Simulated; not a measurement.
# ZnCa2N2, PBE: a self-consistent calculation at fixed positions

Program: an electronic-structure code (development build), plane waves with its own PAW datasets. The cell matches entry 1005002 of the Crystallography Open Database, at 1.020 times its volume per atom.

## Input

Lengths are in Å, energies in eV and positions fractional. Keys for the starting density, mixing and convergence are left out.

```yaml
crystal:
  lattice:
    - [0.0, 3.6077, 0.0]
    - [3.6077, 0.0, 0.0]
    - [1.80385, 1.80385, -6.371891]
  atoms:
    - { symbol: Zn, position: [0.0, 0.0, 0.0] }
    - { symbol: Ca, position: [0.336, 0.336, 0.328] }
    - { symbol: Ca, position: [0.664, 0.664, 0.672] }
    - { symbol: "N", position: [0.1455, 0.1455, 0.709] }
    - { symbol: "N", position: [0.8545, 0.8545, 0.291] }
kpoints:
  mp_grid: { grid: [5, 5, 3], shift: [0.5, 0.5, 0.5] }
magnetization:
  spin_polarized: false
scf:
  occupations: { method: fermi_dirac }
  lower_state_search: "off"
hamiltonian:
  pseudopotentials: { kind: paw }
  xc: pbe
basis:
  ecutwfc: 420
```

## Result

- Free energy: -7724.2593 eV per cell, -1544.8519 eV per atom (its zero depends on the PAW datasets)
- Energy extrapolated to zero smearing: -7724.2585 eV per cell
- Valence electrons: 42
- k-points at the start of the run: 24
- Spin: not polarised

Electrons near each atom are the smooth valence density's integral over a sphere (radii in Å: Zn 1.40, Ca 1.40, N 1.02). The spheres may overlap, only waves up to 11 Å⁻¹ are summed, and the values aren't ionic charges.

| Atom | Electrons |
|---|---|
| Zn 1 | 11.87 |
| Ca 2 | 8.57 |
| Ca 3 | 8.57 |
| N 4 | 4.78 |
| N 5 | 4.78 |

Long-wave Fourier components of the smooth valence density, as the integral over the cell of the density times exp(-iG·r), in electrons:

| h k l | d, Å | Re | Im |
|---|---|---|---|
| 0 0 1 | 6.372 | 0.39 | 0.00 |
| 0 1 0 | 3.471 | 7.38 | 0.00 |
| 0 1 1 | 3.471 | 7.38 | 0.00 |
| 1 0 0 | 3.471 | 7.38 | 0.00 |
| 1 0 1 | 3.471 | 7.38 | 0.00 |
| 0 0 2 | 3.186 | -4.64 | 0.00 |
| 0 1 2 | 2.750 | 12.5 | 0.00 |
| 0 1 -1 | 2.750 | 12.5 | 0.00 |
| 1 0 2 | 2.750 | 12.5 | 0.00 |
| 1 0 -1 | 2.750 | 12.5 | 0.00 |
| 1 1 1 | 2.551 | 23.1 | 0.00 |
| 1 -1 0 | 2.551 | 23.1 | 0.00 |
| 1 1 0 | 2.368 | 1.56 | 0.00 |
| 1 1 2 | 2.368 | 1.56 | 0.00 |

This state isn't known to be the ground state.
